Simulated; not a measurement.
# I4Tl2Ag2Se, PBE: a self-consistent calculation at fixed positions

Program: an electronic-structure code (development build), plane waves with its own PAW datasets. The cell is a crystal's, with a point defect. It was generated, and needn't be a real material.

## Input

Lengths are in Å, energies in eV and positions fractional. Keys for the starting density, mixing and convergence are left out.

```yaml
crystal:
  lattice:
    - [-4.297888, 4.404258, 4.152975]
    - [4.203705, -4.230288, 3.861017]
    - [4.44367, 4.376069, -3.963561]
  atoms:
    - { symbol: I, position: [0.6929, 0.188221, 0.831387] }
    - { symbol: I, position: [0.162778, 0.318709, 0.483222] }
    - { symbol: I, position: [0.346124, 0.821469, 0.159312] }
    - { symbol: I, position: [0.852017, 0.678717, 0.508005] }
    - { symbol: Tl, position: [0.271126, 0.257972, 0.029757] }
    - { symbol: Tl, position: [0.76541, 0.706423, 0.012134] }
    - { symbol: Ag, position: [0.248546, 0.758839, 0.50727] }
    - { symbol: Ag, position: [0.745997, 0.238782, 0.500666] }
    - { symbol: Se, position: [0.41304, 0.262903, 0.334701] }
kpoints:
  mp_grid: { grid: [3, 3, 3], shift: [0.0, 0.5, 0.0] }
magnetization:
  spin_polarized: false
scf:
  occupations: { method: fermi_dirac, width: 0.0729 }
  lower_state_search: "off"
hamiltonian:
  pseudopotentials: { kind: paw }
  xc: pbe
basis:
  ecutwfc: 420
```

## Result

- Free energy: -73587.6424 eV per cell, -8176.4047 eV per atom (its zero depends on the PAW datasets)
- Energy extrapolated to zero smearing: -73587.6088 eV per cell
- Valence electrons: 148
- k-points at the start of the run: 14
- Spin: not polarised

Electrons near each atom are the smooth valence density's integral over a sphere (radii in Å: I 1.40, Tl 1.40, Ag 1.40, Se 1.40). The spheres may overlap, only waves up to 11 Å⁻¹ are summed, and the values aren't ionic charges.

| Atom | Electrons |
|---|---|
| I 1 | 15.10 |
| I 2 | 15.12 |
| I 3 | 15.09 |
| I 4 | 15.10 |
| Tl 5 | 11.53 |
| Tl 6 | 11.11 |
| Ag 7 | 17.94 |
| Ag 8 | 18.09 |
| Se 9 | 15.57 |

Long-wave Fourier components of the smooth valence density, as its integral over the cell times exp(-iG·r), in electrons:

| h k l | d, Å | Re | Im |
|---|---|---|---|
| 0 0 1 | 6.264 | -34.1 | -14.7 |
| 1 -1 0 | 6.053 | -18.9 | -14.8 |
| 1 0 0 | 6.047 | -9.94 | -6.61 |
| 1 0 -1 | 5.947 | 13.6 | -8.14 |
| 0 1 0 | 5.802 | -2.98 | -15.0 |
| 0 1 -1 | 5.788 | 6.76 | 6.10 |
| 1 -1 1 | 4.385 | 11.8 | -6.99 |
| 1 -1 -1 | 4.321 | 24.5 | 14.4 |
| 1 1 -1 | 4.003 | -4.96 | -20.4 |
| 1 0 1 | 3.594 | -37.9 | 14.7 |
| 2 -1 0 | 3.545 | 24.0 | -1.04 |
| 1 0 -2 | 3.532 | 34.1 | 7.12 |
| 0 1 1 | 3.524 | 15.4 | 7.15 |
| 0 1 -2 | 3.514 | -45.7 | 9.12 |

This state isn't known to be the ground state.
